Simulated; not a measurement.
# LiRu2O6Cl, r2SCAN: a self-consistent calculation at fixed positions

Program: an electronic-structure code (development build), plane waves with its own PAW datasets. The cell is a known structure type with other elements put in, then strained and with its atoms displaced. It was generated, and needn't be a real material.

## Input

Lengths are in Å, energies in eV and positions fractional. Keys for the starting density, mixing and convergence are left out.

```yaml
crystal:
  lattice:
    - [5.031322, -0.10631, -0.019472]
    - [-2.607728, 4.389265, -0.081061]
    - [-0.027324, -0.147123, 7.200095]
  atoms:
    - { symbol: Li, position: [0.98929, 0.000412, 0.989581] }
    - { symbol: Ru, position: [0.34487, 0.670201, 0.002264] }
    - { symbol: Ru, position: [0.673457, 0.340139, 0.003923] }
    - { symbol: O, position: [0.994048, 0.644076, 0.13635] }
    - { symbol: O, position: [0.366583, 0.362645, 0.135129] }
    - { symbol: O, position: [0.626252, 0.986548, 0.14632] }
    - { symbol: O, position: [0.366247, 0.989273, 0.862501] }
    - { symbol: O, position: [0.638785, 0.641612, 0.872549] }
    - { symbol: O, position: [0.986804, 0.347041, 0.86513] }
    - { symbol: Cl, position: [0.997213, 0.001792, 0.495255] }
kpoints:
  mp_grid: { grid: [4, 4, 3], shift: [0.5, 0.0, 0.5] }
magnetization:
  spin_polarized: false
scf:
  occupations: { method: fermi_dirac }
  lower_state_search: "off"
hamiltonian:
  pseudopotentials: { kind: paw }
  xc: r2scan
basis:
  ecutwfc: 500
```

## Result

- Free energy: -16473.1936 eV per cell, -1647.3194 eV per atom (its zero depends on the PAW datasets)
- Energy extrapolated to zero smearing: -16473.0357 eV per cell
- Valence electrons: 78
- k-points at the start of the run: 24
- Spin: not polarised

Electrons near each atom are the smooth valence density's integral over a sphere (radii in Å: Li 1.40, Ru 1.40, O 0.95, Cl 1.28). The spheres may overlap, only waves up to 11 Å⁻¹ are summed, and the values aren't ionic charges.

| Atom | Electrons |
|---|---|
| Li 1 | 3.63 |
| Ru 2 | 16.71 |
| Ru 3 | 16.66 |
| O 4 | 5.77 |
| O 5 | 5.73 |
| O 6 | 5.74 |
| O 7 | 5.72 |
| O 8 | 5.77 |
| O 9 | 5.75 |
| Cl 10 | 5.91 |

Long-wave Fourier components of the smooth valence density, as its integral over the cell times exp(-iG·r), in electrons:

| h k l | d, Å | Re | Im |
|---|---|---|---|
| 0 0 1 | 7.195 | 47.1 | -0.97 |
| 1 -1 0 | 4.431 | -7.30 | 0.72 |
| 0 1 0 | 4.330 | -7.44 | 1.02 |
| 1 0 0 | 4.270 | -8.61 | 1.49 |
| 1 -1 1 | 3.796 | -15.1 | -0.11 |
| 0 1 -1 | 3.780 | -16.1 | 0.49 |
| 1 -1 -1 | 3.751 | -14.0 | 0.57 |
| 1 0 -1 | 3.718 | -15.8 | 0.41 |
| 0 1 1 | 3.644 | -14.9 | 1.35 |
| 1 0 1 | 3.627 | -15.4 | 1.66 |
| 0 0 2 | 3.598 | 23.8 | -0.13 |
| 0 1 -2 | 2.826 | -5.03 | -0.78 |
| 1 -1 2 | 2.811 | -3.34 | 0.29 |
| 1 0 -2 | 2.790 | -3.29 | -0.30 |

This state isn't known to be the ground state.
